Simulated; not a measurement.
# Fe2Ni4S8, a composed functional: a self-consistent calculation at fixed positions

Program: an electronic-structure code (development build), plane waves with its own PAW datasets. The cell is strained, with displaced atoms. It was generated, and needn't be a real material.

## Input

Lengths are in Å, energies in eV and positions fractional. Keys for the starting density, mixing and convergence are left out.

```yaml
crystal:
  lattice:
    - [0.028497, 4.704716, 4.789077]
    - [4.585089, -0.054608, 4.872182]
    - [4.513709, 4.716441, 0.016772]
  atoms:
    - { symbol: Fe, position: [0.122869, 0.12405, 0.112758] }
    - { symbol: Fe, position: [0.900392, 0.892126, 0.841787] }
    - { symbol: Ni, position: [0.505833, 0.514018, 0.486283] }
    - { symbol: Ni, position: [0.963223, 0.521486, 0.512217] }
    - { symbol: Ni, position: [0.474768, 0.497001, 0.026218] }
    - { symbol: Ni, position: [0.503378, 0.989992, 0.519199] }
    - { symbol: S, position: [0.259288, 0.266212, 0.252046] }
    - { symbol: S, position: [0.245902, 0.765154, 0.727533] }
    - { symbol: S, position: [0.256522, 0.297979, 0.71388] }
    - { symbol: S, position: [0.71809, 0.305264, 0.7449] }
    - { symbol: S, position: [0.718527, 0.285121, 0.248858] }
    - { symbol: S, position: [0.755453, 0.726087, 0.770315] }
    - { symbol: S, position: [0.256911, 0.724313, 0.257785] }
    - { symbol: S, position: [0.719186, 0.74442, 0.340902] }
kpoints:
  mp_grid: { grid: [4, 4, 4], shift: [0.0, 0.5, 0.0] }
magnetization:
  spin_polarized: false
scf:
  occupations: { method: fermi_dirac }
  lower_state_search: "off"
hamiltonian:
  pseudopotentials: { kind: paw }
  xc:
    exchange: { pbe: { weight: 1.0, kappa: 0.511, mu: 0.2502 } }
    correlation: lyp
basis:
  ecutwfc: 420
```

## Result

- Free energy: -39593.9801 eV per cell, -2828.1414 eV per atom (its zero depends on the PAW datasets)
- Energy extrapolated to zero smearing: -39593.8421 eV per cell
- Valence electrons: 152
- k-points at the start of the run: 32
- Spin: not polarised

Electrons near each atom are the smooth valence density's integral over a sphere (radii in Å: Fe 1.40, Ni 1.38, S 1.32). The spheres may overlap, only waves up to 11 Å⁻¹ are summed, and the values aren't ionic charges.

| Atom | Electrons |
|---|---|
| Fe 1 | 16.05 |
| Fe 2 | 16.43 |
| Ni 3 | 18.51 |
| Ni 4 | 18.55 |
| Ni 5 | 18.44 |
| Ni 6 | 18.25 |
| S 7 | 5.46 |
| S 8 | 5.94 |
| S 9 | 5.51 |
| S 10 | 5.59 |
| S 11 | 5.60 |
| S 12 | 5.60 |
| S 13 | 5.62 |
| S 14 | 5.98 |

Long-wave Fourier components of the smooth valence density, as its integral over the cell times exp(-iG·r), in electrons:

| h k l | d, Å | Re | Im |
|---|---|---|---|
| 0 1 0 | 5.500 | -16.8 | 3.75 |
| 1 1 1 | 5.417 | 16.2 | -0.83 |
| 0 0 1 | 5.388 | -18.0 | 2.33 |
| 1 0 0 | 5.373 | -14.1 | 0.26 |
| 1 1 0 | 4.821 | 3.99 | -1.70 |
| 1 0 1 | 4.737 | 0.26 | -2.57 |
| 0 1 1 | 4.534 | -1.17 | -2.31 |
| 0 1 -1 | 3.402 | 24.9 | -13.8 |
| 2 1 1 | 3.356 | -24.2 | 3.41 |
| 1 2 1 | 3.339 | -24.0 | 1.78 |
| 1 -1 0 | 3.291 | 25.4 | -3.48 |
| 1 0 -1 | 3.268 | 25.2 | -15.2 |
| 1 1 2 | 3.261 | -24.6 | -5.17 |
| 1 2 0 | 2.917 | -37.1 | 0.29 |

This state isn't known to be the ground state.
